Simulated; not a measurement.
# DyMo2O8Cs3, a composed functional: a self-consistent calculation at fixed positions

Program: an electronic-structure code (development build), plane waves with its own PAW datasets. The cell is a known structure type with other elements put in, then strained and with its atoms displaced. It was generated, and needn't be a real material.

## Input

Lengths are in Å, energies in eV and positions fractional. Keys for the starting density, mixing and convergence are left out.

```yaml
crystal:
  lattice:
    - [6.119232, -0.171391, 0.060346]
    - [-3.208045, 5.477188, -0.012832]
    - [0.07776, 0.025801, 8.110065]
  atoms:
    - { symbol: Dy, position: [0.996653, 0.000987, 0.495127] }
    - { symbol: Mo, position: [0.68202, 0.338515, 0.744495] }
    - { symbol: Mo, position: [0.329426, 0.658858, 0.255014] }
    - { symbol: O, position: [0.660426, 0.33673, 0.965656] }
    - { symbol: O, position: [0.341368, 0.671401, 0.04098] }
    - { symbol: O, position: [0.344116, 0.173958, 0.681363] }
    - { symbol: O, position: [0.811513, 0.160629, 0.684982] }
    - { symbol: O, position: [0.826977, 0.660238, 0.662071] }
    - { symbol: O, position: [0.156896, 0.346726, 0.325412] }
    - { symbol: O, position: [0.180639, 0.837372, 0.318986] }
    - { symbol: O, position: [0.653844, 0.825836, 0.319178] }
    - { symbol: Cs, position: [0.678257, 0.343229, 0.290749] }
    - { symbol: Cs, position: [0.334264, 0.667284, 0.70378] }
    - { symbol: Cs, position: [0.997514, 0.00565, 0.00098] }
kpoints:
  mp_grid: { grid: [4, 4, 3], shift: [0.0, 0.0, 0.0] }
magnetization:
  spin_polarized: false
scf:
  occupations: { method: fermi_dirac, width: 0.0517 }
  lower_state_search: "off"
hamiltonian:
  pseudopotentials: { kind: paw }
  xc:
    exchange: { pbe: { weight: 1.0, kappa: 0.619, mu: 0.1898 } }
    correlation: lda
total_charge: 2
basis:
  ecutwfc: 420
```

## Result

- Free energy: -42305.6477 eV per cell, -3021.8320 eV per atom (its zero depends on the PAW datasets)
- Energy extrapolated to zero smearing: -42305.5781 eV per cell
- Valence electrons: 121
- k-points at the start of the run: 26
- Spin: not polarised

Electrons near each atom are the smooth valence density's integral over a sphere (radii in Å: Dy 1.40, Mo 1.40, O 0.95, Cs 1.40). The spheres may overlap, only waves up to 11 Å⁻¹ are summed, and the values aren't ionic charges.

| Atom | Electrons |
|---|---|
| Dy 1 | 17.70 |
| Mo 2 | 13.92 |
| Mo 3 | 14.22 |
| O 4 | 5.64 |
| O 5 | 5.70 |
| O 6 | 5.67 |
| O 7 | 5.76 |
| O 8 | 5.69 |
| O 9 | 5.77 |
| O 10 | 5.68 |
| O 11 | 5.76 |
| Cs 12 | 6.71 |
| Cs 13 | 6.70 |
| Cs 14 | 6.66 |

Long-wave Fourier components of the smooth valence density, as its integral over the cell times exp(-iG·r), in electrons:

| h k l | d, Å | Re | Im |
|---|---|---|---|
| 0 0 1 | 8.109 | -19.6 | -1.08 |
| 1 -1 0 | 5.447 | 3.84 | 1.40 |
| 0 1 0 | 5.385 | 3.85 | 0.14 |
| 1 0 0 | 5.193 | 4.95 | 1.38 |
| 1 -1 1 | 4.551 | 4.37 | -0.73 |
| 0 1 1 | 4.501 | 4.72 | -0.35 |
| 1 -1 -1 | 4.493 | -34.8 | 0.48 |
| 0 1 -1 | 4.471 | -34.6 | -1.07 |
| 1 0 1 | 4.414 | -36.0 | -1.21 |
| 1 0 -1 | 4.333 | 3.90 | 0.26 |
| 0 0 2 | 4.054 | -17.2 | -0.08 |
| 1 -1 2 | 3.274 | 21.1 | -0.33 |
| 0 1 2 | 3.250 | 21.1 | 1.41 |
| 1 -1 -2 | 3.231 | 24.3 | -1.23 |

This state isn't known to be the ground state.
